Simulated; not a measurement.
# O6Ti2Hg2, r2SCAN +U: a self-consistent calculation at fixed positions

Program: an electronic-structure code (development build), plane waves with its own PAW datasets. The cell matches entry 1528887 of the Crystallography Open Database, at 0.965 times its volume per atom.

## Input

Lengths are in Å, energies in eV and positions fractional. Keys for the starting density, mixing and convergence are left out.

```yaml
crystal:
  lattice:
    - [2.65720266, 1.53413297, 4.48096435]
    - [-2.65720266, 1.53413297, 4.48096435]
    - [0.0, -3.06827583, 4.48096435]
  atoms:
    - { symbol: O, position: [0.665, 0.835, 0.25] }
    - { symbol: O, position: [0.25, 0.665, 0.835] }
    - { symbol: O, position: [0.835, 0.25, 0.665] }
    - { symbol: O, position: [0.75, 0.335, 0.165] }
    - { symbol: O, position: [0.335, 0.165, 0.75] }
    - { symbol: O, position: [0.165, 0.75, 0.335] }
    - { symbol: Ti, position: [0.0, 0.0, 0.0] }
    - { symbol: Ti, position: [0.5, 0.5, 0.5] }
    - { symbol: Hg, position: [0.25, 0.25, 0.25] }
    - { symbol: Hg, position: [0.75, 0.75, 0.75] }
kpoints:
  mp_grid: { grid: [4, 4, 4], shift: [0.5, 0.5, 0.5] }
magnetization:
  spin_polarized: true
scf:
  occupations: { method: fermi_dirac }
hamiltonian:
  pseudopotentials: { kind: paw }
  xc: r2scan
  hubbard:
    projectors: all-electron-ortho-atomic
    sites: [{ species: Ti, l: d, u_eff: 1.12 }]
basis:
  ecutwfc: 500
```

## Result

- Free energy: -36079.1252 eV per cell, -3607.9125 eV per atom (its zero depends on the PAW datasets)
- Energy extrapolated to zero smearing: -36079.1252 eV per cell
- Valence electrons: 100
- k-points at the start of the run: 10
- Spin: collinear, with every site's spin moment under 0.01 μB

Electrons near each atom are the smooth valence density's integral over a sphere (radii in Å: O 0.95, Ti 1.40, Hg 1.40). The spheres may overlap, only waves up to 11 Å⁻¹ are summed, and the values aren't ionic charges.

| Atom | Electrons |
|---|---|
| O 1 | 5.77 |
| O 2 | 5.77 |
| O 3 | 5.77 |
| O 4 | 5.77 |
| O 5 | 5.77 |
| O 6 | 5.77 |
| Ti 7 | 11.94 |
| Ti 8 | 11.94 |
| Hg 9 | 18.54 |
| Hg 10 | 18.54 |

Long-wave Fourier components of the smooth valence density, as its integral over the cell times exp(-iG·r), in electrons:

| h k l | d, Å | Re | Im |
|---|---|---|---|
| 1 1 0 | 3.797 | -5.33 | 0.00 |
| 0 1 1 | 3.797 | -5.33 | 0.00 |
| 1 0 1 | 3.797 | -5.33 | 0.00 |
| 1 2 1 | 2.714 | 29.8 | 0.00 |
| 2 1 1 | 2.714 | 29.8 | 0.00 |
| 1 1 2 | 2.714 | 29.8 | 0.00 |
| 1 -1 0 | 2.657 | 25.1 | 0.00 |
| 0 1 -1 | 2.657 | 25.1 | 0.00 |
| 1 0 -1 | 2.657 | 25.1 | 0.00 |
| 0 2 1 | 2.286 | 13.6 | 0.00 |
| 2 0 1 | 2.286 | -13.6 | 0.00 |
| 1 2 0 | 2.286 | -13.6 | 0.00 |
| 2 1 0 | 2.286 | 13.6 | 0.00 |
| 0 1 2 | 2.286 | -13.6 | 0.00 |

This state isn't known to be the ground state.
